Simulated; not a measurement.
# Dy2As4Ag2, r2SCAN: a self-consistent calculation at fixed positions

Program: an electronic-structure code (development build), plane waves with its own PAW datasets. The cell is a known structure type with other elements put in, then strained and with its atoms displaced. It was generated, and needn't be a real material.

## Input

Lengths are in Å, energies in eV and positions fractional. Keys for the starting density, mixing and convergence are left out.

```yaml
crystal:
  lattice:
    - [4.095916, 0.178647, 0.04941]
    - [0.178647, 4.227796, -0.020787]
    - [0.121098, -0.050946, 10.332537]
  atoms:
    - { symbol: Dy, position: [0.222398, 0.17301, 0.243268] }
    - { symbol: Dy, position: [0.743609, 0.753677, 0.743653] }
    - { symbol: As, position: [0.258468, 0.317685, 0.820818] }
    - { symbol: As, position: [0.679184, 0.749507, 0.178586] }
    - { symbol: Ag, position: [0.783301, 0.261162, 0.998318] }
    - { symbol: Ag, position: [0.273335, 0.721687, 0.024506] }
    - { symbol: As, position: [0.7201, 0.234349, 0.522383] }
    - { symbol: As, position: [0.264064, 0.702487, 0.501612] }
kpoints:
  mp_grid: { grid: [5, 4, 2], shift: [0.5, 0.0, 0.0] }
magnetization:
  spin_polarized: false
scf:
  occupations: { method: fermi_dirac }
  lower_state_search: standard
hamiltonian:
  pseudopotentials: { kind: paw }
  xc: r2scan
basis:
  ecutwfc: 500
```

## Result

- Free energy: -55897.8449 eV per cell, -6987.2306 eV per atom (its zero depends on the PAW datasets)
- Energy extrapolated to zero smearing: -55897.5694 eV per cell
- Valence electrons: 138
- k-points at the start of the run: 22
- Spin: not polarised

Electrons near each atom are the smooth valence density's integral over a sphere (radii in Å: Dy 1.40, As 1.40, Ag 1.40). The spheres may overlap, only waves up to 11 Å⁻¹ are summed, and the values aren't ionic charges.

| Atom | Electrons |
|---|---|
| Dy 1 | 17.85 |
| Dy 2 | 17.78 |
| As 3 | 14.15 |
| As 4 | 14.37 |
| Ag 5 | 18.15 |
| Ag 6 | 18.30 |
| As 7 | 13.86 |
| As 8 | 13.84 |

Long-wave Fourier components of the smooth valence density, as its integral over the cell times exp(-iG·r), in electrons:

| h k l | d, Å | Re | Im |
|---|---|---|---|
| 0 0 1 | 10.330 | 20.1 | -0.41 |
| 0 0 2 | 5.165 | 7.88 | -11.2 |
| 0 1 0 | 4.216 | -3.65 | 2.15 |
| 1 0 0 | 4.084 | -6.12 | -1.25 |
| 0 1 -1 | 3.919 | 0.50 | 9.70 |
| 0 1 1 | 3.888 | -6.73 | -11.1 |
| 1 0 1 | 3.830 | -11.1 | -0.49 |
| 1 0 -1 | 3.767 | 14.5 | -2.29 |
| 0 0 3 | 3.443 | -16.1 | -1.12 |
| 0 1 -2 | 3.284 | -26.6 | 0.64 |
| 0 1 2 | 3.248 | 8.43 | -6.42 |
| 1 0 2 | 3.242 | 13.6 | 4.64 |
| 1 0 -2 | 3.166 | -14.2 | -3.68 |
| 1 1 0 | 3.068 | 3.67 | -5.96 |

This state isn't known to be the ground state.
